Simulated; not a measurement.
# SO2Gd2, LDA: a self-consistent calculation at fixed positions

Program: an electronic-structure code (development build), plane waves with its own PAW datasets. The cell is a known structure type with other elements put in, then strained and with its atoms displaced. It was generated, and needn't be a real material.

## Input

Lengths are in Å, energies in eV and positions fractional. Keys for the starting density, mixing and convergence are left out.

```yaml
crystal:
  lattice:
    - [3.909427, 0.003726, 0.06631]
    - [-1.951486, 3.266151, -0.193353]
    - [0.117348, -0.327359, 6.772943]
  atoms:
    - { symbol: S, position: [0.00018, 0.013027, 0.021209] }
    - { symbol: O, position: [0.32727, 0.637872, 0.596804] }
    - { symbol: O, position: [0.663322, 0.346858, 0.389115] }
    - { symbol: Gd, position: [0.292098, 0.646352, 0.275618], spin: 7.0 }
    - { symbol: Gd, position: [0.643372, 0.334529, 0.714444], spin: 7.0 }
kpoints:
  mp_grid: { grid: [5, 6, 3], shift: [0.5, 0.0, 0.5] }
magnetization:
  spin_polarized: true
  magnetic_field: -117.34
scf:
  occupations: { method: fermi_dirac }
hamiltonian:
  pseudopotentials: { kind: paw }
  xc: lda
basis:
  ecutwfc: 420
```

## Result

- Free energy: -20244.1952 eV per cell, -4048.8390 eV per atom (its zero depends on the PAW datasets)
- Energy extrapolated to zero smearing: -20244.1951 eV per cell
- Valence electrons: 54
- k-points at the start of the run: 46
- Spin: collinear
- Total spin moment of the cell: about -14.0 μB

Electrons near each atom are the smooth valence density's integral over a sphere (radii in Å: S 1.32, O 0.95, Gd 1.40). The spheres may overlap, only waves up to 11 Å⁻¹ are summed, and the values aren't ionic charges. The spin moments are the program's own, from other spheres that don't overlap.

| Atom | Electrons | Spin moment, μB |
|---|---|---|
| S 1 | 5.42 | 0.00 |
| O 2 | 5.68 | -0.01 |
| O 3 | 5.68 | -0.02 |
| Gd 4 | 15.91 | -6.72 |
| Gd 5 | 15.79 | -6.74 |

Long-wave Fourier components of the smooth valence density, as its integral over the cell times exp(-iG·r), in electrons:

| h k l | d, Å | Re | Im |
|---|---|---|---|
| 0 0 1 | 6.746 | -9.97 | -1.33 |
| 0 0 2 | 3.373 | -15.5 | -1.94 |
| 1 0 0 | 3.357 | -11.7 | -2.23 |
| 1 -1 0 | 3.344 | -11.7 | -1.24 |
| 0 1 0 | 3.256 | -15.2 | -1.28 |
| 1 -1 1 | 3.096 | 20.6 | 3.32 |
| 0 1 -1 | 3.051 | -3.31 | -0.26 |
| 1 0 -1 | 3.031 | 21.5 | 3.82 |
| 1 0 1 | 2.981 | -5.00 | -3.58 |
| 1 -1 -1 | 2.906 | -5.17 | -1.67 |
| 0 1 1 | 2.827 | 20.5 | 1.14 |
| 1 -1 2 | 2.475 | 10.1 | 0.53 |
| 0 1 -2 | 2.466 | 8.84 | 0.55 |
| 1 0 -2 | 2.404 | 8.34 | 0.31 |

This state isn't known to be the ground state.
